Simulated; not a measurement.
# Ba2S6Cu2, a composed functional: a self-consistent calculation at fixed positions

Program: an electronic-structure code (development build), plane waves with its own PAW datasets. The cell is a known structure type with other elements put in, at an estimated volume. It was generated, and needn't be a real material.

## Input

Lengths are in Å, energies in eV and positions fractional. Keys for the starting density, mixing and convergence are left out.

```yaml
crystal:
  lattice:
    - [6.62670939, 0.0, 0.0]
    - [-3.3133552, 5.73890002, 0.0]
    - [0.0, 0.0, 5.59325053]
  atoms:
    - { symbol: Ba, position: [0.3333, 0.6667, 0.75] }
    - { symbol: Ba, position: [0.6666, 0.3333, 0.25] }
    - { symbol: S, position: [0.158, 0.316, 0.25] }
    - { symbol: S, position: [0.842, 0.158, 0.75] }
    - { symbol: S, position: [0.684, 0.842, 0.25] }
    - { symbol: S, position: [0.842, 0.684, 0.75] }
    - { symbol: S, position: [0.158, 0.842, 0.25] }
    - { symbol: S, position: [0.316, 0.158, 0.75] }
    - { symbol: Cu, position: [0.0, 0.0, 0.0] }
    - { symbol: Cu, position: [0.0, 0.0, 0.5] }
kpoints:
  mp_grid: { grid: [3, 3, 3], shift: [0.0, 0.0, 0.5] }
magnetization:
  spin_polarized: false
scf:
  occupations: { method: fermi_dirac }
  lower_state_search: "off"
hamiltonian:
  pseudopotentials: { kind: paw }
  xc: { exchange: { slater: 0.32, b88: 0.68 }, correlation: pbe }
basis:
  ecutwfc: 420
```

## Result

- Free energy: -30317.5656 eV per cell, -3031.7566 eV per atom (its zero depends on the PAW datasets)
- Energy extrapolated to zero smearing: -30317.3810 eV per cell
- Valence electrons: 94
- k-points at the start of the run: 8
- Spin: not polarised

Electrons near each atom are the smooth valence density's integral over a sphere (radii in Å: Ba 1.40, S 1.32, Cu 1.40). The spheres may overlap, only waves up to 11 Å⁻¹ are summed, and the values aren't ionic charges.

| Atom | Electrons |
|---|---|
| Ba 1 | 7.30 |
| Ba 2 | 7.30 |
| S 3 | 5.27 |
| S 4 | 5.27 |
| S 5 | 5.27 |
| S 6 | 5.27 |
| S 7 | 5.27 |
| S 8 | 5.27 |
| Cu 9 | 19.18 |
| Cu 10 | 19.18 |

Long-wave Fourier components of the smooth valence density, as its integral over the cell times exp(-iG·r), in electrons:

| h k l | d, Å | Re | Im |
|---|---|---|---|
| 0 1 0 | 5.739 | 34.4 | 0.00 |
| 1 0 0 | 5.739 | 34.4 | 0.00 |
| 1 -1 0 | 5.739 | 34.4 | 0.00 |
| 0 1 1 | 4.005 | -3.23 | 0.00 |
| 0 1 -1 | 4.005 | 3.23 | 0.00 |
| 1 0 1 | 4.005 | 3.23 | 0.00 |
| 1 0 -1 | 4.005 | -3.23 | 0.00 |
| 1 -1 1 | 4.005 | -3.23 | 0.00 |
| 1 -1 -1 | 4.005 | 3.23 | 0.00 |
| 1 -2 0 | 3.313 | 32.0 | 0.00 |
| 1 1 0 | 3.313 | 32.0 | 0.00 |
| 2 -1 0 | 3.313 | 32.0 | 0.01 |
| 0 2 0 | 2.869 | 18.1 | 0.00 |
| 2 0 0 | 2.869 | 18.1 | 0.00 |

This state isn't known to be the ground state.
